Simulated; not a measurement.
# Br2N2Ti2, HSE06: a self-consistent calculation at fixed positions

Program: an electronic-structure code (development build), plane waves with its own PAW datasets. The cell is a known structure type with other elements put in, then strained and with its atoms displaced. It was generated, and needn't be a real material.

## Input

Lengths are in Å, energies in eV and positions fractional. Keys for the starting density, mixing and convergence are left out.

```yaml
crystal:
  lattice:
    - [3.948948, -0.067617, 0.003442]
    - [-0.055955, 3.534745, 0.031156]
    - [0.006822, 0.074619, 8.142087]
  atoms:
    - { symbol: Br, position: [0.988066, 0.976298, 0.341437] }
    - { symbol: Br, position: [0.520019, 0.526788, 0.642346] }
    - { symbol: "N", position: [0.956787, 0.058468, 0.938354] }
    - { symbol: "N", position: [0.499757, 0.477092, 0.037629] }
    - { symbol: Ti, position: [0.99437, 0.547248, 0.101874], spin: 1.0 }
    - { symbol: Ti, position: [0.450533, 0.048808, 0.885781], spin: 1.0 }
kpoints:
  mp_grid: { grid: [3, 3, 1], shift: [0, 0, 0] }
magnetization:
  spin_polarized: true
scf:
  occupations: { method: fermi_dirac, width: 0.0489 }
hamiltonian:
  pseudopotentials: { kind: paw }
  xc: hse06
basis:
  ecutwfc: 420
```

## Result

The hybrid ran on the mesh above. Its free energy and density were then corrected to a 5×5×3 mesh, by adding the change that a PBE run showed between the two meshes.

- Free energy: -11343.3990 eV per cell, -1890.5665 eV per atom (its zero depends on the PAW datasets)
- Valence electrons: 48
- k-points at the start of the run: 5
- Spin: collinear, with every site's spin moment under 0.01 μB

Electrons near each atom are the smooth valence density's integral over a sphere (radii in Å: Br 1.40, N 1.02, Ti 1.40). The spheres may overlap, only waves up to 11 Å⁻¹ are summed, and the values aren't ionic charges.

| Atom | Electrons |
|---|---|
| Br 1 | 6.12 |
| Br 2 | 6.12 |
| N 3 | 4.89 |
| N 4 | 4.92 |
| Ti 5 | 10.97 |
| Ti 6 | 11.17 |

Long-wave Fourier components of the smooth valence density, as the integral over the cell of the density times exp(-iG·r), in electrons:

| h k l | d, Å | Re | Im |
|---|---|---|---|
| 0 0 1 | 8.141 | 18.8 | 1.01 |
| 0 0 2 | 4.071 | 7.61 | 1.00 |
| 1 0 0 | 3.947 | 0.26 | -0.38 |
| 1 0 1 | 3.555 | 1.90 | -14.4 |
| 1 0 -1 | 3.549 | -0.56 | 12.3 |
| 0 1 0 | 3.533 | -0.24 | -0.88 |
| 0 1 1 | 3.262 | 2.76 | 3.50 |
| 0 1 -1 | 3.220 | -3.61 | -8.12 |
| 1 0 2 | 2.837 | 1.71 | -4.25 |
| 1 0 -2 | 2.831 | -1.89 | 4.65 |
| 0 0 3 | 2.714 | 2.35 | 0.89 |
| 0 1 2 | 2.692 | 2.35 | 18.6 |
| 1 -1 0 | 2.677 | -1.24 | -4.55 |
| 0 1 -2 | 2.645 | -6.37 | -20.6 |

This state isn't known to be the ground state. A hybrid can settle in a wrong state on a partly filled d or f shell, so these values are doubtful.
